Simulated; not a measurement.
# SrMg, r2SCANh: a self-consistent calculation at fixed positions

Program: an electronic-structure code (development build), plane waves with its own PAW datasets. The cell matches entry 1522615 of the Crystallography Open Database, at 1.005 times its volume per atom.

## Input

Lengths are in Å, energies in eV and positions fractional. Keys for the starting density, mixing and convergence are left out.

```yaml
crystal:
  lattice:
    - [3.914562, 0.0, 0.0]
    - [0.0, 3.914562, 0.0]
    - [0.0, 0.0, 3.914562]
  atoms:
    - { symbol: Sr, position: [0.5, 0.5, 0.5] }
    - { symbol: Mg, position: [0.0, 0.0, 0.0] }
kpoints:
  mp_grid: { grid: [3, 3, 3], shift: [0, 0, 0] }
magnetization:
  spin_polarized: false
scf:
  occupations: { method: fermi_dirac, width: 0.1224 }
hamiltonian:
  pseudopotentials: { kind: paw }
  xc: r2scanh
basis:
  ecutwfc: 500
```

## Result

The hybrid ran on the mesh above. Its free energy and density were then corrected to a 5×5×5 mesh, by adding the change that an r2SCAN run showed between the two meshes.

- Free energy: -5481.1851 eV per cell, -2740.5926 eV per atom (its zero depends on the PAW datasets)
- Valence electrons: 20
- k-points at the start of the run: 4
- Spin: not polarised

Electrons near each atom are the smooth valence density's integral over a sphere (radii in Å: Sr 1.40, Mg 1.40). The spheres may overlap, only waves up to 11 Å⁻¹ are summed, and the values aren't ionic charges.

| Atom | Electrons |
|---|---|
| Sr 1 | 8.08 |
| Mg 2 | 8.92 |

Long-wave Fourier components of the smooth valence density, as its integral over the cell times exp(-iG·r), in electrons:

| h k l | d, Å | Re | Im |
|---|---|---|---|
| 0 0 1 | 3.915 | 1.94 | 0.00 |
| 0 1 0 | 3.915 | 1.94 | 0.00 |
| 1 0 0 | 3.915 | 1.94 | 0.00 |
| 0 1 1 | 2.768 | 11.0 | 0.00 |
| 0 1 -1 | 2.768 | 11.0 | 0.00 |
| 1 0 1 | 2.768 | 11.0 | 0.00 |
| 1 0 -1 | 2.768 | 11.0 | 0.00 |
| 1 1 0 | 2.768 | 11.0 | 0.00 |
| 1 -1 0 | 2.768 | 11.0 | 0.00 |
| 1 1 1 | 2.260 | 3.02 | 0.00 |
| 1 1 -1 | 2.260 | 3.02 | 0.00 |
| 1 -1 1 | 2.260 | 3.02 | 0.00 |
| 1 -1 -1 | 2.260 | 3.02 | 0.00 |
| 0 0 2 | 1.957 | 7.90 | 0.00 |

This state isn't known to be the ground state.
